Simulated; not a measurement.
# W2Pt, r2SCAN0: a self-consistent calculation at fixed positions

Program: an electronic-structure code (development build), plane waves with its own PAW datasets. The cell is a known structure type with other elements put in, at an estimated volume. It was generated, and needn't be a real material.

## Input

Lengths are in Å, energies in eV and positions fractional. Keys for the starting density, mixing and convergence are left out.

```yaml
crystal:
  lattice:
    - [4.15658867, 0.0, 0.0]
    - [0.0, 4.15658867, 0.0]
    - [0.0, 0.0, 2.58334591]
  atoms:
    - { symbol: W, position: [0.0, 0.5, 0.5], spin: 1.0 }
    - { symbol: W, position: [0.5, 0.0, 0.5], spin: -1.0 }
    - { symbol: Pt, position: [0.0, 0.0, 0.0] }
kpoints:
  mp_grid: { grid: [4, 4, 7], shift: [0, 0, 0] }
magnetization:
  spin_polarized: true
scf:
  occupations: { method: fermi_dirac, width: 0.1444 }
hamiltonian:
  pseudopotentials: { kind: paw }
  xc: r2scan0
basis:
  ecutwfc: 500
```

## Result

- Free energy: -33312.9803 eV per cell, -11104.3268 eV per atom (its zero depends on the PAW datasets)
- Energy extrapolated to zero smearing: -33312.9535 eV per cell
- Valence electrons: 46
- k-points at the start of the run: 36
- Spin: collinear
- Total spin moment of the cell: about -0.2 μB

Electrons near each atom are the smooth valence density's integral over a sphere (radii in Å: W 1.40, Pt 1.40). The spheres may overlap, only waves up to 11 Å⁻¹ are summed, and the values aren't ionic charges. The spin moments are the program's own, from other spheres that don't overlap.

| Atom | Electrons | Spin moment, μB |
|---|---|---|
| W 1 | 13.14 | 0.21 |
| W 2 | 13.14 | -0.31 |
| Pt 3 | 18.52 | -0.04 |

Long-wave Fourier components of the smooth valence density, as its integral over the cell times exp(-iG·r), in electrons:

| h k l | d, Å | Re | Im |
|---|---|---|---|
| 0 1 0 | 4.157 | 13.6 | 0.00 |
| 1 0 0 | 4.157 | 13.6 | 0.00 |
| 1 1 0 | 2.939 | -3.70 | 0.00 |
| 1 -1 0 | 2.939 | -3.70 | 0.00 |
| 0 0 1 | 2.583 | -2.76 | 0.00 |
| 0 1 1 | 2.194 | 7.39 | 0.00 |
| 0 1 -1 | 2.194 | 7.39 | 0.00 |
| 1 0 1 | 2.194 | 7.39 | 0.00 |
| 1 0 -1 | 2.194 | 7.39 | 0.00 |
| 0 2 0 | 2.078 | 15.2 | 0.00 |
| 2 0 0 | 2.078 | 15.2 | 0.00 |
| 1 1 1 | 1.940 | 13.2 | 0.00 |
| 1 1 -1 | 1.940 | 13.2 | 0.00 |
| 1 -1 1 | 1.940 | 13.2 | 0.00 |

This state isn't known to be the ground state.
